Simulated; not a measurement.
# B2Re6, PBE: a self-consistent calculation at fixed positions

Program: an electronic-structure code (development build), plane waves with its own PAW datasets. The cell is strained, with displaced atoms. It was generated, and needn't be a real material.

## Input

Lengths are in Å, energies in eV and positions fractional. Keys for the starting density, mixing and convergence are left out.

```yaml
crystal:
  lattice:
    - [2.89499, -0.018565, 0.003469]
    - [1.477409, -4.558552, 0.014926]
    - [-0.008713, 0.020562, -7.158215]
  atoms:
    - { symbol: B, position: [0.734613, 0.47552, 0.758245] }
    - { symbol: B, position: [0.23678, 0.501921, 0.252612] }
    - { symbol: Re, position: [0.430407, 0.138646, 0.750709] }
    - { symbol: Re, position: [0.590881, 0.841975, 0.256421] }
    - { symbol: Re, position: [0.124372, 0.740473, 0.928877] }
    - { symbol: Re, position: [0.86512, 0.279606, 0.422622] }
    - { symbol: Re, position: [0.873598, 0.264397, 0.077893] }
    - { symbol: Re, position: [0.157733, 0.712981, 0.560844] }
kpoints:
  mp_grid: { grid: [7, 4, 3], shift: [0.0, 0.0, 0.0] }
magnetization:
  spin_polarized: false
scf:
  occupations: { method: fermi_dirac }
  lower_state_search: "off"
hamiltonian:
  pseudopotentials: { kind: paw }
  xc: pbe
basis:
  ecutwfc: 420
```

## Result

- Free energy: -65520.6962 eV per cell, -8190.0870 eV per atom (its zero depends on the PAW datasets)
- Energy extrapolated to zero smearing: -65520.6214 eV per cell
- Valence electrons: 96
- k-points at the start of the run: 43
- Spin: not polarised

Electrons near each atom are the smooth valence density's integral over a sphere (radii in Å: B 1.15, Re 1.40). The spheres may overlap, only waves up to 11 Å⁻¹ are summed, and the values aren't ionic charges.

| Atom | Electrons |
|---|---|
| B 1 | 3.52 |
| B 2 | 3.77 |
| Re 3 | 14.18 |
| Re 4 | 14.27 |
| Re 5 | 14.16 |
| Re 6 | 14.35 |
| Re 7 | 14.25 |
| Re 8 | 14.20 |

Long-wave Fourier components of the smooth valence density, as its integral over the cell times exp(-iG·r), in electrons:

| h k l | d, Å | Re | Im |
|---|---|---|---|
| 0 0 1 | 7.158 | -0.75 | -1.76 |
| 0 1 0 | 4.549 | 2.89 | 0.43 |
| 0 1 -1 | 3.849 | 3.22 | -1.76 |
| 0 1 1 | 3.829 | 1.31 | 0.68 |
| 0 0 2 | 3.579 | 1.06 | 1.95 |
| 0 1 -2 | 2.821 | -7.89 | 0.88 |
| 0 1 2 | 2.805 | -10.6 | 1.82 |
| 1 1 0 | 2.769 | 6.15 | -0.44 |
| 1 0 0 | 2.748 | 6.47 | 0.30 |
| 1 1 -1 | 2.586 | 12.8 | 0.17 |
| 1 1 1 | 2.579 | -12.5 | 0.33 |
| 1 0 -1 | 2.566 | -12.0 | 2.20 |
| 1 0 1 | 2.565 | 14.6 | -0.90 |
| 0 0 3 | 2.386 | -0.68 | -0.66 |

This state isn't known to be the ground state.
